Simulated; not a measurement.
# B3C2Y2KHSiGa, PBE: a self-consistent calculation at fixed positions

Program: an electronic-structure code (development build), plane waves with its own PAW datasets. The cell is a stack of two films. It was generated, and needn't be a real material.

## Input

Lengths are in Å, energies in eV and positions fractional. Keys for the starting density, mixing and convergence are left out.

```yaml
crystal:
  lattice:
    - [3.845504, 0.05927, -0.075428]
    - [-1.820175, 6.95662, 0.007178]
    - [-0.139344, -0.032594, 7.280957]
  atoms:
    - { symbol: B, position: [0.672744, 0.871188, 0.114138] }
    - { symbol: C, position: [0.548122, 0.637599, 0.102187] }
    - { symbol: C, position: [0.753513, 0.042954, 0.145792] }
    - { symbol: B, position: [0.389062, 0.425749, 0.124509] }
    - { symbol: B, position: [0.83188, 0.282251, 0.090697] }
    - { symbol: "Y", position: [0.270021, 0.100639, 0.354326] }
    - { symbol: "Y", position: [0.033369, 0.578959, 0.339401] }
    - { symbol: K, position: [0.810403, 0.671641, 0.706675] }
    - { symbol: H, position: [0.31515, 0.723552, 0.906477] }
    - { symbol: Si, position: [0.042625, 0.20217, 0.821732] }
    - { symbol: Ga, position: [0.533469, 0.153505, 0.632188] }
kpoints:
  mp_grid: { grid: [5, 3, 3], shift: [0.0, 0.0, 0.5] }
magnetization:
  spin_polarized: false
scf:
  occupations: { method: fermi_dirac }
  lower_state_search: "off"
hamiltonian:
  pseudopotentials: { kind: paw }
  xc: pbe
basis:
  ecutwfc: 420
```

## Result

- Free energy: -14631.0023 eV per cell, -1330.0911 eV per atom (its zero depends on the PAW datasets)
- Energy extrapolated to zero smearing: -14630.9117 eV per cell
- Valence electrons: 66
- k-points at the start of the run: 23
- Spin: not polarised

Electrons near each atom are the smooth valence density's integral over a sphere (radii in Å: B 1.15, C 1.06, Y 1.40, K 1.40, H 0.66, Si 1.40, Ga 1.40). The spheres may overlap, only waves up to 11 Å⁻¹ are summed, and the values aren't ionic charges.

| Atom | Electrons |
|---|---|
| B 1 | 3.84 |
| C 2 | 3.91 |
| C 3 | 4.36 |
| B 4 | 2.96 |
| B 5 | 2.65 |
| Y 6 | 9.12 |
| Y 7 | 8.89 |
| K 8 | 7.90 |
| H 9 | 0.55 |
| Si 10 | 3.15 |
| Ga 11 | 12.49 |

Long-wave Fourier components of the smooth valence density, as its integral over the cell times exp(-iG·r), in electrons:

| h k l | d, Å | Re | Im |
|---|---|---|---|
| 0 0 1 | 7.277 | -7.51 | -5.56 |
| 0 1 0 | 6.984 | 3.43 | -6.28 |
| 0 1 -1 | 5.059 | -5.87 | 2.95 |
| 0 1 1 | 5.019 | -1.95 | 7.72 |
| 1 0 0 | 3.733 | -5.05 | 4.40 |
| 1 -1 0 | 3.676 | -4.08 | -10.1 |
| 0 0 2 | 3.638 | -10.2 | -9.71 |
| 0 2 0 | 3.492 | -1.84 | -26.3 |
| 1 0 -1 | 3.376 | 8.83 | 10.5 |
| 1 -1 -1 | 3.328 | -0.31 | 15.3 |
| 1 0 1 | 3.269 | -6.70 | -1.41 |
| 0 1 -2 | 3.237 | 5.32 | 1.98 |
| 1 -1 1 | 3.236 | 12.8 | 13.9 |
| 0 1 2 | 3.216 | -2.58 | -6.70 |

This state isn't known to be the ground state.
